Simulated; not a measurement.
# Rb2MoCl6Na, LDA with spin-orbit coupling: a self-consistent calculation at fixed positions

Program: an electronic-structure code (development build), plane waves with its own PAW datasets. The cell is a known structure type with other elements put in, at an estimated volume. It was generated, and needn't be a real material.

## Input

Lengths are in Å, energies in eV and positions fractional. Keys for the starting density, mixing and convergence are left out.

```yaml
crystal:
  lattice:
    - [0.0, 5.12645, 5.12645]
    - [5.12645, 0.0, 5.12645]
    - [5.12645, 5.12645, 0.0]
  atoms:
    - { symbol: Rb, position: [0.75, 0.75, 0.75] }
    - { symbol: Rb, position: [0.25, 0.25, 0.25] }
    - { symbol: Mo, position: [0.5, 0.5, 0.5] }
    - { symbol: Cl, position: [0.26496, 0.73504, 0.73504] }
    - { symbol: Cl, position: [0.73504, 0.26496, 0.73504] }
    - { symbol: Cl, position: [0.73504, 0.26496, 0.26496] }
    - { symbol: Cl, position: [0.26496, 0.73504, 0.26496] }
    - { symbol: Cl, position: [0.73504, 0.73504, 0.26496] }
    - { symbol: Cl, position: [0.26496, 0.26496, 0.73504] }
    - { symbol: Na, position: [0.0, 0.0, 0.0] }
kpoints:
  mp_grid: { grid: [3, 3, 3], shift: [0.0, 0.0, 0.0] }
magnetization:
  noncollinear: true
  spin_orbit: true
scf:
  occupations: { method: fermi_dirac }
hamiltonian:
  pseudopotentials: { kind: paw_fr }
  xc: lda
basis:
  ecutwfc: 420
```

## Result

- Free energy: -18931.8890 eV per cell, -1893.1889 eV per atom (its zero depends on the PAW datasets)
- Energy extrapolated to zero smearing: -18931.7275 eV per cell
- Valence electrons: 83
- k-points at the start of the run: 4
- Spin: spinor wavefunctions, with every site's spin moment under 0.01 μB

Electrons near each atom are the smooth valence density's integral over a sphere (radii in Å: Rb 1.40, Mo 1.40, Cl 1.28, Na 1.40). The spheres may overlap, only waves up to 11 Å⁻¹ are summed, and the values aren't ionic charges.

| Atom | Electrons |
|---|---|
| Rb 1 | 7.41 |
| Rb 2 | 7.41 |
| Mo 3 | 12.65 |
| Cl 4 | 6.23 |
| Cl 5 | 6.23 |
| Cl 6 | 6.23 |
| Cl 7 | 6.23 |
| Cl 8 | 6.23 |
| Cl 9 | 6.23 |
| Na 10 | 8.32 |

Long-wave Fourier components of the smooth valence density, as its integral over the cell times exp(-iG·r), in electrons:

| h k l | d, Å | Re | Im |
|---|---|---|---|
| 0 0 1 | 5.920 | -6.97 | 0.00 |
| 0 1 0 | 5.920 | -6.97 | 0.00 |
| 1 0 0 | 5.920 | -6.97 | 0.00 |
| 1 1 1 | 5.920 | -6.97 | 0.00 |
| 0 1 1 | 5.126 | 17.1 | 0.00 |
| 1 0 1 | 5.126 | 17.1 | 0.00 |
| 1 1 0 | 5.126 | 17.1 | 0.00 |
| 0 1 -1 | 3.625 | 17.8 | 0.00 |
| 1 0 -1 | 3.625 | 17.8 | 0.00 |
| 1 1 2 | 3.625 | 17.8 | 0.00 |
| 1 -1 0 | 3.625 | 17.8 | 0.00 |
| 1 2 1 | 3.625 | 17.8 | 0.00 |
| 2 1 1 | 3.625 | 17.8 | 0.00 |
| 0 1 2 | 3.091 | -0.50 | 0.00 |

A later search on this cell and these settings reached a lower state, so the state above isn't the ground state.
